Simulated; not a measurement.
# F6KVRb2, PBE: a self-consistent calculation at fixed positions

Program: an electronic-structure code (development build), plane waves with its own PAW datasets. The cell is a known structure type with other elements put in, at an estimated volume. It was generated, and needn't be a real material.

## Input

Lengths are in Å, energies in eV and positions fractional. Keys for the starting density, mixing and convergence are left out.

```yaml
crystal:
  lattice:
    - [0.0, 4.518891, 4.518891]
    - [4.518891, 0.0, 4.518891]
    - [4.518891, 4.518891, 0.0]
  atoms:
    - { symbol: F, position: [0.785, 0.215, 0.215] }
    - { symbol: F, position: [0.215, 0.785, 0.215] }
    - { symbol: F, position: [0.215, 0.785, 0.785] }
    - { symbol: F, position: [0.785, 0.215, 0.785] }
    - { symbol: F, position: [0.215, 0.215, 0.785] }
    - { symbol: F, position: [0.785, 0.785, 0.215] }
    - { symbol: K, position: [0.5, 0.5, 0.5] }
    - { symbol: V, position: [0.0, 0.0, 0.0] }
    - { symbol: Rb, position: [0.25, 0.25, 0.25] }
    - { symbol: Rb, position: [0.75, 0.75, 0.75] }
kpoints:
  mp_grid: { grid: [4, 4, 4], shift: [0.0, 0.0, 0.0] }
magnetization:
  spin_polarized: false
scf:
  occupations: { method: fermi_dirac }
  lower_state_search: "off"
hamiltonian:
  pseudopotentials: { kind: paw }
  xc: pbe
basis:
  ecutwfc: 420
```

## Result

- Free energy: -15846.4534 eV per cell, -1584.6453 eV per atom (its zero depends on the PAW datasets)
- Energy extrapolated to zero smearing: -15846.2646 eV per cell
- Valence electrons: 82
- k-points at the start of the run: 8
- Spin: not polarised

Electrons near each atom are the smooth valence density's integral over a sphere (radii in Å: F 0.96, K 1.40, V 1.40, Rb 1.40). The spheres may overlap, only waves up to 11 Å⁻¹ are summed, and the values aren't ionic charges.

| Atom | Electrons |
|---|---|
| F 1 | 6.71 |
| F 2 | 6.71 |
| F 3 | 6.71 |
| F 4 | 6.71 |
| F 5 | 6.71 |
| F 6 | 6.71 |
| K 7 | 7.90 |
| V 8 | 12.99 |
| Rb 9 | 7.44 |
| Rb 10 | 7.44 |

Long-wave Fourier components of the smooth valence density, as its integral over the cell times exp(-iG·r), in electrons:

| h k l | d, Å | Re | Im |
|---|---|---|---|
| 0 0 1 | 5.218 | 12.2 | 0.00 |
| 0 1 0 | 5.218 | 12.2 | 0.00 |
| 1 0 0 | 5.218 | 12.2 | 0.00 |
| 1 1 1 | 5.218 | 12.2 | 0.00 |
| 0 1 1 | 4.519 | 18.7 | 0.00 |
| 1 0 1 | 4.519 | 18.7 | 0.00 |
| 1 1 0 | 4.519 | 18.7 | 0.00 |
| 1 1 2 | 3.195 | 13.7 | 0.00 |
| 1 -1 0 | 3.195 | 13.7 | 0.00 |
| 0 1 -1 | 3.195 | 13.7 | 0.00 |
| 1 0 -1 | 3.195 | 13.7 | 0.00 |
| 1 2 1 | 3.195 | 13.7 | 0.00 |
| 2 1 1 | 3.195 | 13.7 | 0.00 |
| 0 1 2 | 2.725 | 1.19 | 0.00 |

This state isn't known to be the ground state.
